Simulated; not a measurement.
# OsCaBa2O6, PBE +U: a self-consistent calculation at fixed positions

Program: an electronic-structure code (development build), plane waves with its own PAW datasets. The cell is a known structure type with other elements put in, at an estimated volume. It was generated, and needn't be a real material.

## Input

Lengths are in Å, energies in eV and positions fractional. Keys for the starting density, mixing and convergence are left out.

```yaml
crystal:
  lattice:
    - [0.0, 4.22003855, 4.22003855]
    - [4.22003855, 0.0, 4.22003855]
    - [4.22003855, 4.22003855, 0.0]
  atoms:
    - { symbol: Os, position: [0.0, 0.0, 0.0], spin: 2.0 }
    - { symbol: Ca, position: [0.5, 0.5, 0.5] }
    - { symbol: Ba, position: [0.25, 0.25, 0.25] }
    - { symbol: Ba, position: [0.75, 0.75, 0.75] }
    - { symbol: O, position: [0.770139712, 0.229860288, 0.229860288] }
    - { symbol: O, position: [0.229860288, 0.770139712, 0.770139712] }
    - { symbol: O, position: [0.229860288, 0.770139712, 0.229860288] }
    - { symbol: O, position: [0.770139712, 0.229860288, 0.770139712] }
    - { symbol: O, position: [0.229860288, 0.229860288, 0.770139712] }
    - { symbol: O, position: [0.770139712, 0.770139712, 0.229860288] }
kpoints:
  mp_grid: { grid: [4, 4, 4], shift: [0.0, 0.0, 0.0] }
magnetization:
  spin_polarized: true
scf:
  occupations: { method: fermi_dirac }
hamiltonian:
  pseudopotentials: { kind: paw }
  xc: pbe
  hubbard:
    projectors: all-electron-ortho-atomic
    sites: [{ species: Os, l: d, u_eff: 3.94 }]
basis:
  ecutwfc: 420
```

## Result

- Free energy: -28509.1422 eV per cell, -2850.9142 eV per atom (its zero depends on the PAW datasets)
- Energy extrapolated to zero smearing: -28509.0805 eV per cell
- Valence electrons: 82
- k-points at the start of the run: 8
- Spin: collinear
- Total spin moment of the cell: about 2.0 μB

Electrons near each atom are the smooth valence density's integral over a sphere (radii in Å: Os 1.40, Ca 1.40, Ba 1.40, O 0.95). The spheres may overlap, only waves up to 11 Å⁻¹ are summed, and the values aren't ionic charges. The spin moments are the program's own, from other spheres that don't overlap.

| Atom | Electrons | Spin moment, μB |
|---|---|---|
| Os 1 | 15.64 | 1.02 |
| Ca 2 | 8.78 | 0.01 |
| Ba 3 | 7.34 | 0.01 |
| Ba 4 | 7.34 | 0.01 |
| O 5 | 5.69 | 0.04 |
| O 6 | 5.69 | 0.04 |
| O 7 | 5.69 | 0.04 |
| O 8 | 5.69 | 0.04 |
| O 9 | 5.69 | 0.04 |
| O 10 | 5.69 | 0.04 |

Eigenvalues of the Hubbard occupation matrices (spin up; spin down):

- Os 1 5d: 0.48 0.48 0.88 0.88 0.88; 0.39 0.39 0.39 0.45 0.45

Long-wave Fourier components of the smooth valence density, as its integral over the cell times exp(-iG·r), in electrons:

| h k l | d, Å | Re | Im |
|---|---|---|---|
| 0 0 1 | 4.873 | 8.80 | 0.00 |
| 0 1 0 | 4.873 | 8.80 | 0.00 |
| 1 0 0 | 4.873 | 8.80 | 0.00 |
| 1 1 1 | 4.873 | 8.80 | 0.00 |
| 0 1 1 | 4.220 | 18.5 | 0.00 |
| 1 0 1 | 4.220 | 18.5 | 0.00 |
| 1 1 0 | 4.220 | 18.5 | 0.00 |
| 1 2 1 | 2.984 | 12.7 | 0.00 |
| 2 1 1 | 2.984 | 12.7 | 0.00 |
| 0 1 -1 | 2.984 | 12.7 | 0.00 |
| 1 0 -1 | 2.984 | 12.7 | 0.00 |
| 1 1 2 | 2.984 | 12.7 | 0.00 |
| 1 -1 0 | 2.984 | 12.7 | 0.00 |
| 0 1 2 | 2.545 | 1.51 | 0.00 |

This state isn't known to be the ground state.
